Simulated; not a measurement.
# O3P, a composed functional: a self-consistent calculation at fixed positions

Program: an electronic-structure code (development build), plane waves with its own PAW datasets. The system is an isolated atom, molecule or cluster in a periodic box.

## Input

Lengths are in Å, energies in eV and positions fractional. Keys for the starting density, mixing and convergence are left out.

```yaml
crystal:
  lattice:
    - [10.061424, 0.0, 0.0]
    - [0.0, 11.314559, 0.0]
    - [0.0, 0.0, 11.521741]
  atoms:
    - { symbol: O, position: [0.458475877, 0.551242452, 0.599633428] }
    - { symbol: O, position: [0.468747884, 0.592302256, 0.400366572] }
    - { symbol: O, position: [0.541524123, 0.407697744, 0.468186115] }
    - { symbol: P, position: [0.491268948, 0.519009624, 0.487939211] }
kpoints:
  mp_grid: { grid: [1, 1, 1], shift: [0, 0, 0] }
magnetization:
  spin_polarized: false
scf:
  occupations: { method: cold, width: 0.0284 }
hamiltonian:
  pseudopotentials: { kind: paw }
  xc:
    exchange: hjs_pbesol
    correlation: pbesol
    exx: { coeff: 0.159, omega: 0.262 }
total_charge: -1
basis:
  ecutwfc: 420
```

## Result

- Free energy: -2429.7400 eV per cell, -607.4350 eV per atom (its zero depends on the PAW datasets)
- Valence electrons: 24
- k-points at the start of the run: 1
- Spin: not polarised

Electrons near each atom are the smooth valence density's integral over a sphere (radii in Å: O 0.95, P 1.39). The spheres may overlap, only waves up to 11 Å⁻¹ are summed, and the values aren't ionic charges.

| Atom | Electrons |
|---|---|
| O 1 | 6.02 |
| O 2 | 6.10 |
| O 3 | 6.03 |
| P 4 | 11.44 |

Long-wave Fourier components of the smooth valence density, as its integral over the cell times exp(-iG·r), in electrons:

| h k l | d, Å | Re | Im |
|---|---|---|---|
| 0 0 1 | 11.522 | -20.5 | -1.56 |
| 0 1 0 | 11.315 | -20.6 | 2.48 |
| 1 0 0 | 10.061 | -22.4 | -1.45 |
| 0 1 1 | 8.073 | 17.9 | -0.55 |
| 0 1 -1 | 8.073 | 17.5 | -2.30 |
| 1 0 1 | 7.579 | 19.7 | 2.40 |
| 1 0 -1 | 7.579 | 18.6 | -0.61 |
| 1 1 0 | 7.519 | 21.4 | -0.98 |
| 1 -1 0 | 7.519 | 17.2 | 3.74 |
| 1 1 1 | 6.297 | -19.1 | -0.65 |
| 1 1 -1 | 6.297 | -17.6 | 1.61 |
| 1 -1 1 | 6.297 | -15.0 | -2.85 |
| 1 -1 -1 | 6.297 | -14.3 | -1.66 |
| 0 0 2 | 5.761 | 12.2 | 2.77 |

This state isn't known to be the ground state.
